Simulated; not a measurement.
# Mo2N, HSE06: a self-consistent calculation at fixed positions

Program: an electronic-structure code (development build), plane waves with its own PAW datasets. The cell is a known structure type with other elements put in, at an estimated volume. It was generated, and needn't be a real material.

## Input

Lengths are in Å, energies in eV and positions fractional. Keys for the starting density, mixing and convergence are left out.

```yaml
crystal:
  lattice:
    - [1.593687, -2.760347, 0.0]
    - [-1.593687, 0.920113, 5.55732]
    - [-1.593687, -2.760347, 0.0]
  atoms:
    - { symbol: Mo, position: [0.53262, 0.79893, 0.73369], spin: 2.0 }
    - { symbol: Mo, position: [0.46738, 0.20107, 0.26631], spin: -2.0 }
    - { symbol: "N", position: [0.0, 0.9999, 0.0] }
kpoints:
  mp_grid: { grid: [7, 3, 7], shift: [0, 0, 0] }
magnetization:
  spin_polarized: true
scf:
  occupations: { method: gaussian, width: 0.1485 }
hamiltonian:
  pseudopotentials: { kind: paw }
  xc: hse06
basis:
  ecutwfc: 420
```

## Result

- Free energy: -10297.4901 eV per cell, -3432.4967 eV per atom (its zero depends on the PAW datasets)
- Energy extrapolated to zero smearing: -10297.4781 eV per cell
- Valence electrons: 33
- k-points at the start of the run: 44
- Spin: collinear, with every site's spin moment under 0.01 μB

Electrons near each atom are the smooth valence density's integral over a sphere (radii in Å: Mo 1.40, N 1.02). The spheres may overlap, only waves up to 11 Å⁻¹ are summed, and the values aren't ionic charges.

| Atom | Electrons |
|---|---|
| Mo 1 | 12.56 |
| Mo 2 | 12.56 |
| N 3 | 5.03 |

Long-wave Fourier components of the smooth valence density, as its integral over the cell times exp(-iG·r), in electrons:

| h k l | d, Å | Re | Im |
|---|---|---|---|
| 0 1 0 | 5.557 | 11.3 | 0.00 |
| 0 2 0 | 2.779 | -8.15 | 0.00 |
| 0 0 1 | 2.723 | 1.57 | 0.00 |
| 1 0 1 | 2.723 | 1.57 | 0.00 |
| 1 -1 0 | 2.723 | 1.57 | 0.00 |
| 1 0 0 | 2.620 | -9.78 | 0.00 |
| 1 -1 1 | 2.620 | -9.77 | 0.00 |
| 0 1 1 | 2.620 | -9.77 | 0.00 |
| 1 1 1 | 2.301 | 12.5 | 0.00 |
| 0 1 -1 | 2.301 | 12.5 | 0.00 |
| 1 -2 0 | 2.301 | 12.5 | 0.00 |
| 1 1 0 | 2.126 | -2.66 | 0.00 |
| 0 2 1 | 2.126 | -2.66 | 0.00 |
| 1 -2 1 | 2.126 | -2.66 | 0.00 |

This state isn't known to be the ground state.
